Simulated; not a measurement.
# Cl4Cs2Pd, PBEsol: a self-consistent calculation at fixed positions

Program: an electronic-structure code (development build), plane waves with its own PAW datasets. The cell is a known structure type with other elements put in, at an estimated volume. It was generated, and needn't be a real material.

## Input

Lengths are in Å, energies in eV and positions fractional. Keys for the starting density, mixing and convergence are left out.

```yaml
crystal:
  lattice:
    - [7.3701528, 0.0, 0.0]
    - [0.0, 7.3701528, 0.0]
    - [0.0, 0.0, 4.27959591]
  atoms:
    - { symbol: Cl, position: [0.23214, 0.23214, 0.0] }
    - { symbol: Cl, position: [0.76786, 0.23214, 0.0] }
    - { symbol: Cl, position: [0.76786, 0.76786, 0.0] }
    - { symbol: Cl, position: [0.23214, 0.76786, 0.0] }
    - { symbol: Cs, position: [0.0, 0.5, 0.5] }
    - { symbol: Cs, position: [0.5, 0.0, 0.5] }
    - { symbol: Pd, position: [0.0, 0.0, 0.0] }
kpoints:
  mp_grid: { grid: [3, 3, 4], shift: [0.0, 0.0, 0.0] }
magnetization:
  spin_polarized: false
scf:
  occupations: { method: fermi_dirac }
  lower_state_search: "off"
hamiltonian:
  pseudopotentials: { kind: paw }
  xc: pbesol
basis:
  ecutwfc: 420
```

## Result

- Free energy: -22330.9815 eV per cell, -3190.1402 eV per atom (its zero depends on the PAW datasets)
- Energy extrapolated to zero smearing: -22330.9801 eV per cell
- Valence electrons: 64
- k-points at the start of the run: 9
- Spin: not polarised

Electrons near each atom are the smooth valence density's integral over a sphere (radii in Å: Cl 1.28, Cs 1.40, Pd 1.40). The spheres may overlap, only waves up to 11 Å⁻¹ are summed, and the values aren't ionic charges.

| Atom | Electrons |
|---|---|
| Cl 1 | 6.18 |
| Cl 2 | 6.18 |
| Cl 3 | 6.18 |
| Cl 4 | 6.18 |
| Cs 5 | 6.71 |
| Cs 6 | 6.71 |
| Pd 7 | 17.14 |

Long-wave Fourier components of the smooth valence density, as its integral over the cell times exp(-iG·r), in electrons:

| h k l | d, Å | Re | Im |
|---|---|---|---|
| 0 1 0 | 7.370 | 19.4 | 0.00 |
| 1 0 0 | 7.370 | 19.4 | 0.00 |
| 1 1 0 | 5.212 | 3.49 | 0.00 |
| 1 -1 0 | 5.212 | 3.49 | 0.00 |
| 0 0 1 | 4.280 | 24.2 | 0.00 |
| 0 1 1 | 3.701 | 15.2 | 0.00 |
| 0 1 -1 | 3.701 | 15.2 | 0.00 |
| 1 0 1 | 3.701 | 15.2 | 0.00 |
| 1 0 -1 | 3.701 | 15.2 | 0.00 |
| 0 2 0 | 3.685 | 4.29 | 0.00 |
| 2 0 0 | 3.685 | 4.29 | 0.00 |
| 1 1 1 | 3.307 | 19.7 | 0.00 |
| 1 1 -1 | 3.307 | 19.7 | 0.00 |
| 1 -1 1 | 3.307 | 19.7 | 0.00 |

This state isn't known to be the ground state.
